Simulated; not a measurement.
# Nb2Pt4, r2SCAN: a self-consistent calculation at fixed positions

Program: an electronic-structure code (development build), plane waves with its own PAW datasets. The cell is a known structure type with other elements put in, at an estimated volume. It was generated, and needn't be a real material.

## Input

Lengths are in Å, energies in eV and positions fractional. Keys for the starting density, mixing and convergence are left out.

```yaml
crystal:
  lattice:
    - [0.0, 4.815446, 0.0]
    - [4.228233, -2.407723, 0.0]
    - [0.0, 0.0, -4.774185]
  atoms:
    - { symbol: Nb, position: [0.22, 0.0, 0.75] }
    - { symbol: Nb, position: [0.78, 0.0, 0.25] }
    - { symbol: Pt, position: [0.887, 0.334, 0.75] }
    - { symbol: Pt, position: [0.113, 0.666, 0.25] }
    - { symbol: Pt, position: [0.447, 0.334, 0.25] }
    - { symbol: Pt, position: [0.553, 0.666, 0.75] }
kpoints:
  mp_grid: { grid: [4, 4, 4], shift: [0.0, 0.5, 0.5] }
magnetization:
  spin_polarized: false
scf:
  occupations: { method: fermi_dirac }
  lower_state_search: "off"
hamiltonian:
  pseudopotentials: { kind: paw }
  xc: r2scan
basis:
  ecutwfc: 500
```

## Result

- Free energy: -59278.8520 eV per cell, -9879.8087 eV per atom (its zero depends on the PAW datasets)
- Energy extrapolated to zero smearing: -59278.8011 eV per cell
- Valence electrons: 98
- k-points at the start of the run: 12
- Spin: not polarised

Electrons near each atom are the smooth valence density's integral over a sphere (radii in Å: Nb 1.40, Pt 1.40). The spheres may overlap, only waves up to 11 Å⁻¹ are summed, and the values aren't ionic charges.

| Atom | Electrons |
|---|---|
| Nb 1 | 11.27 |
| Nb 2 | 11.27 |
| Pt 3 | 17.19 |
| Pt 4 | 17.19 |
| Pt 5 | 17.19 |
| Pt 6 | 17.19 |

Long-wave Fourier components of the smooth valence density, as the integral over the cell of the density times exp(-iG·r), in electrons:

| h k l | d, Å | Re | Im |
|---|---|---|---|
| 0 1 0 | 4.228 | -9.69 | 0.00 |
| 1 0 0 | 4.185 | -1.77 | 0.00 |
| 1 -1 0 | 4.185 | -1.77 | 0.00 |
| 1 0 1 | 3.147 | -8.39 | 0.00 |
| 1 0 -1 | 3.147 | 8.39 | 0.00 |
| 1 -1 1 | 3.147 | -8.39 | 0.00 |
| 1 -1 -1 | 3.147 | 8.39 | 0.00 |
| 1 1 0 | 2.433 | 8.26 | 0.00 |
| 1 -2 0 | 2.433 | 8.26 | 0.00 |
| 2 -1 0 | 2.408 | -40.9 | 0.00 |
| 0 0 2 | 2.387 | -43.5 | 0.00 |
| 1 1 1 | 2.167 | 36.8 | 0.00 |
| 1 1 -1 | 2.167 | -36.8 | 0.00 |
| 1 -2 1 | 2.167 | 36.8 | 0.00 |

This state isn't known to be the ground state.
